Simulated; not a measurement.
# In4Ag8Cd2, a composed functional: a self-consistent calculation at fixed positions

Program: an electronic-structure code (development build), plane waves with its own PAW datasets. The cell is a known structure type with other elements put in, at an estimated volume. It was generated, and needn't be a real material.

## Input

Lengths are in Å, energies in eV and positions fractional. Keys for the starting density, mixing and convergence are left out.

```yaml
crystal:
  lattice:
    - [0.0, 5.142627, 5.142627]
    - [5.142627, 0.0, 5.142627]
    - [5.142627, 5.142627, 0.0]
  atoms:
    - { symbol: In, position: [0.625, 0.625, 0.625] }
    - { symbol: In, position: [0.125, 0.625, 0.625] }
    - { symbol: In, position: [0.625, 0.625, 0.125] }
    - { symbol: In, position: [0.625, 0.125, 0.625] }
    - { symbol: Ag, position: [0.865, 0.865, 0.865] }
    - { symbol: Ag, position: [0.845, 0.385, 0.385] }
    - { symbol: Ag, position: [0.865, 0.865, 0.405] }
    - { symbol: Ag, position: [0.385, 0.845, 0.385] }
    - { symbol: Ag, position: [0.405, 0.865, 0.865] }
    - { symbol: Ag, position: [0.385, 0.385, 0.385] }
    - { symbol: Ag, position: [0.865, 0.405, 0.865] }
    - { symbol: Ag, position: [0.385, 0.385, 0.845] }
    - { symbol: Cd, position: [0.0, 0.0, 0.0] }
    - { symbol: Cd, position: [0.25, 0.25, 0.25] }
kpoints:
  mp_grid: { grid: [3, 3, 3], shift: [0.0, 0.0, 0.0] }
magnetization:
  spin_polarized: false
scf:
  occupations: { method: methfessel_paxton, width: 0.0317 }
  lower_state_search: "off"
hamiltonian:
  pseudopotentials: { kind: paw }
  xc:
    exchange: { pbe: { weight: 1.0, kappa: 0.866, mu: 0.125 } }
    correlation: lda
basis:
  ecutwfc: 420
```

## Result

- Free energy: -99285.9766 eV per cell, -7091.8555 eV per atom (its zero depends on the PAW datasets)
- Energy extrapolated to zero smearing: -99285.9764 eV per cell
- Valence electrons: 244
- k-points at the start of the run: 4
- Spin: not polarised

Electrons near each atom are the smooth valence density's integral over a sphere (radii in Å: In 1.40, Ag 1.40, Cd 1.40). The spheres may overlap, only waves up to 11 Å⁻¹ are summed, and the values aren't ionic charges.

| Atom | Electrons |
|---|---|
| In 1 | 12.11 |
| In 2 | 12.11 |
| In 3 | 12.11 |
| In 4 | 12.11 |
| Ag 5 | 18.47 |
| Ag 6 | 18.47 |
| Ag 7 | 18.47 |
| Ag 8 | 18.47 |
| Ag 9 | 18.47 |
| Ag 10 | 18.47 |
| Ag 11 | 18.47 |
| Ag 12 | 18.47 |
| Cd 13 | 19.25 |
| Cd 14 | 19.25 |

Long-wave Fourier components of the smooth valence density, as its integral over the cell times exp(-iG·r), in electrons:

| h k l | d, Å | Re | Im |
|---|---|---|---|
| 0 0 1 | 5.938 | -6.80 | 6.80 |
| 0 1 0 | 5.938 | -6.80 | 6.80 |
| 1 0 0 | 5.938 | -6.80 | 6.80 |
| 1 1 1 | 5.938 | -6.80 | -6.80 |
| 0 1 -1 | 3.636 | 31.9 | 0.00 |
| 1 0 -1 | 3.636 | 31.9 | 0.00 |
| 1 1 2 | 3.636 | 31.9 | 0.00 |
| 1 2 1 | 3.636 | 31.9 | 0.00 |
| 1 -1 0 | 3.636 | 31.9 | 0.00 |
| 2 1 1 | 3.636 | 31.9 | 0.00 |
| 0 1 2 | 3.101 | 22.4 | 22.4 |
| 0 2 1 | 3.101 | 22.4 | 22.4 |
| 1 0 2 | 3.101 | 22.4 | 22.4 |
| 1 1 -1 | 3.101 | 22.4 | -22.4 |

This state isn't known to be the ground state.
